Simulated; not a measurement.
# BaB6, PBE: a self-consistent calculation at fixed positions

Program: an electronic-structure code (development build), plane waves with its own PAW datasets. The cell is disordered. It was generated, and needn't be a real material.

## Input

Lengths are in Å, energies in eV and positions fractional. Keys for the starting density, mixing and convergence are left out.

```yaml
crystal:
  lattice:
    - [3.526823, -0.125221, -0.263647]
    - [-0.335114, 4.719265, 0.197636]
    - [-0.343133, 0.413912, 4.895338]
  atoms:
    - { symbol: Ba, position: [0.823252, 0.847854, 0.762726] }
    - { symbol: B, position: [0.417446, 0.754911, 0.205171] }
    - { symbol: B, position: [0.590861, 0.13933, 0.265836] }
    - { symbol: B, position: [0.073107, 0.008299, 0.269176] }
    - { symbol: B, position: [0.821727, 0.516974, 0.253469] }
    - { symbol: B, position: [0.245578, 0.496081, 0.532722] }
    - { symbol: B, position: [0.29641, 0.420507, 0.026086] }
kpoints:
  mp_grid: { grid: [5, 4, 4], shift: [0.0, 0.0, 0.0] }
magnetization:
  spin_polarized: false
scf:
  occupations: { method: fermi_dirac }
  lower_state_search: "off"
hamiltonian:
  pseudopotentials: { kind: paw }
  xc: pbe
basis:
  ecutwfc: 420
```

## Result

- Free energy: -6878.0349 eV per cell, -982.5764 eV per atom (its zero depends on the PAW datasets)
- Energy extrapolated to zero smearing: -6878.0013 eV per cell
- Valence electrons: 28
- k-points at the start of the run: 42
- Spin: not polarised

Electrons near each atom are the smooth valence density's integral over a sphere (radii in Å: Ba 1.40, B 1.15). The spheres may overlap, only waves up to 11 Å⁻¹ are summed, and the values aren't ionic charges.

| Atom | Electrons |
|---|---|
| Ba 1 | 7.67 |
| B 2 | 3.04 |
| B 3 | 2.99 |
| B 4 | 2.80 |
| B 5 | 2.85 |
| B 6 | 2.51 |
| B 7 | 2.65 |

Long-wave Fourier components of the smooth valence density, as its integral over the cell times exp(-iG·r), in electrons:

| h k l | d, Å | Re | Im |
|---|---|---|---|
| 0 0 1 | 4.839 | 0.58 | -2.20 |
| 0 1 0 | 4.675 | 0.97 | 4.64 |
| 0 1 1 | 3.576 | -3.28 | 1.53 |
| 1 0 0 | 3.486 | 0.92 | 1.62 |
| 0 1 -1 | 3.183 | 2.97 | -0.91 |
| 1 0 -1 | 3.028 | 1.68 | -2.11 |
| 1 -1 0 | 2.926 | 2.93 | 1.73 |
| 1 -1 -1 | 2.739 | 2.33 | -3.59 |
| 1 1 0 | 2.679 | -0.75 | 3.07 |
| 1 0 1 | 2.664 | -2.27 | 1.59 |
| 0 0 2 | 2.419 | -3.62 | -0.28 |
| 1 1 -1 | 2.381 | 2.69 | 1.43 |
| 0 2 0 | 2.338 | 1.17 | 1.30 |
| 1 -1 1 | 2.321 | -0.37 | 2.50 |

This state isn't known to be the ground state.
